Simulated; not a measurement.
# Ta6FAlC4, r2SCAN with spin-orbit coupling: a self-consistent calculation at fixed positions

Program: an electronic-structure code (development build), plane waves with its own PAW datasets. The cell is a crystal's, with a point defect. It was generated, and needn't be a real material.

## Input

Lengths are in Å, energies in eV and positions fractional. Keys for the starting density, mixing and convergence are left out.

```yaml
crystal:
  lattice:
    - [3.129402, 0.005945, 0.010964]
    - [-1.559552, 2.721405, -0.010078]
    - [0.067898, -0.032864, 19.205123]
  atoms:
    - { symbol: Ta, position: [0.631403, 0.320622, 0.638322] }
    - { symbol: Ta, position: [0.327979, 0.700113, 0.128886] }
    - { symbol: Ta, position: [0.725038, 0.3527, 0.861908] }
    - { symbol: Ta, position: [0.348014, 0.697066, 0.359542] }
    - { symbol: Ta, position: [0.99174, 0.015704, 0.51349] }
    - { symbol: Ta, position: [0.048944, 0.022723, 0.007151] }
    - { symbol: F, position: [0.029746, 0.052737, 0.743788] }
    - { symbol: Al, position: [0.990451, 0.998377, 0.246855] }
    - { symbol: C, position: [0.3615, 0.702244, 0.56525] }
    - { symbol: C, position: [0.684996, 0.366733, 0.068004] }
    - { symbol: C, position: [0.310816, 0.620583, 0.921208] }
    - { symbol: C, position: [0.674847, 0.360163, 0.429572] }
kpoints:
  mp_grid: { grid: [7, 7, 1], shift: [0.5, 0.0, 0.0] }
magnetization:
  noncollinear: true
  spin_orbit: true
scf:
  occupations: { method: methfessel_paxton, width: 0.1967 }
hamiltonian:
  pseudopotentials: { kind: paw_fr }
  xc: r2scan
total_charge: 1
basis:
  ecutwfc: 500
```

## Result

- Free energy: -61897.6746 eV per cell, -5158.1396 eV per atom (its zero depends on the PAW datasets)
- Energy extrapolated to zero smearing: -61897.6731 eV per cell
- Valence electrons: 103
- k-points at the start of the run: 25
- Spin: spinor wavefunctions, with every site's spin moment under 0.01 μB

Electrons near each atom are the smooth valence density's integral over a sphere (radii in Å: Ta 1.40, F 0.96, Al 1.40, C 1.06). The spheres may overlap, only waves up to 11 Å⁻¹ are summed, and the values aren't ionic charges.

| Atom | Electrons |
|---|---|
| Ta 1 | 11.11 |
| Ta 2 | 11.44 |
| Ta 3 | 11.31 |
| Ta 4 | 11.16 |
| Ta 5 | 11.62 |
| Ta 6 | 11.48 |
| F 7 | 6.62 |
| Al 8 | 2.12 |
| C 9 | 4.25 |
| C 10 | 4.25 |
| C 11 | 4.01 |
| C 12 | 3.82 |

Long-wave Fourier components of the smooth valence density, as its integral over the cell times exp(-iG·r), in electrons:

| h k l | d, Å | Re | Im |
|---|---|---|---|
| 0 0 1 | 19.205 | 0.40 | 5.05 |
| 0 0 2 | 9.602 | 17.2 | -3.47 |
| 0 0 3 | 6.402 | 1.54 | -4.26 |
| 0 0 4 | 4.801 | -13.1 | -6.86 |
| 0 0 5 | 3.841 | -4.05 | 5.04 |
| 0 0 6 | 3.201 | 9.20 | -7.09 |
| 0 0 7 | 2.744 | 1.16 | -2.71 |
| 0 1 0 | 2.724 | 2.18 | -1.51 |
| 1 0 0 | 2.718 | 1.92 | -2.17 |
| 1 -1 0 | 2.709 | -0.26 | 0.03 |
| 0 1 -1 | 2.699 | -15.9 | -3.34 |
| 0 1 1 | 2.696 | 12.4 | 3.20 |
| 1 0 1 | 2.693 | -8.03 | 3.99 |
| 1 0 -1 | 2.690 | 12.8 | -7.46 |

A later search on this cell and these settings reached a lower state, so the state above isn't the ground state.
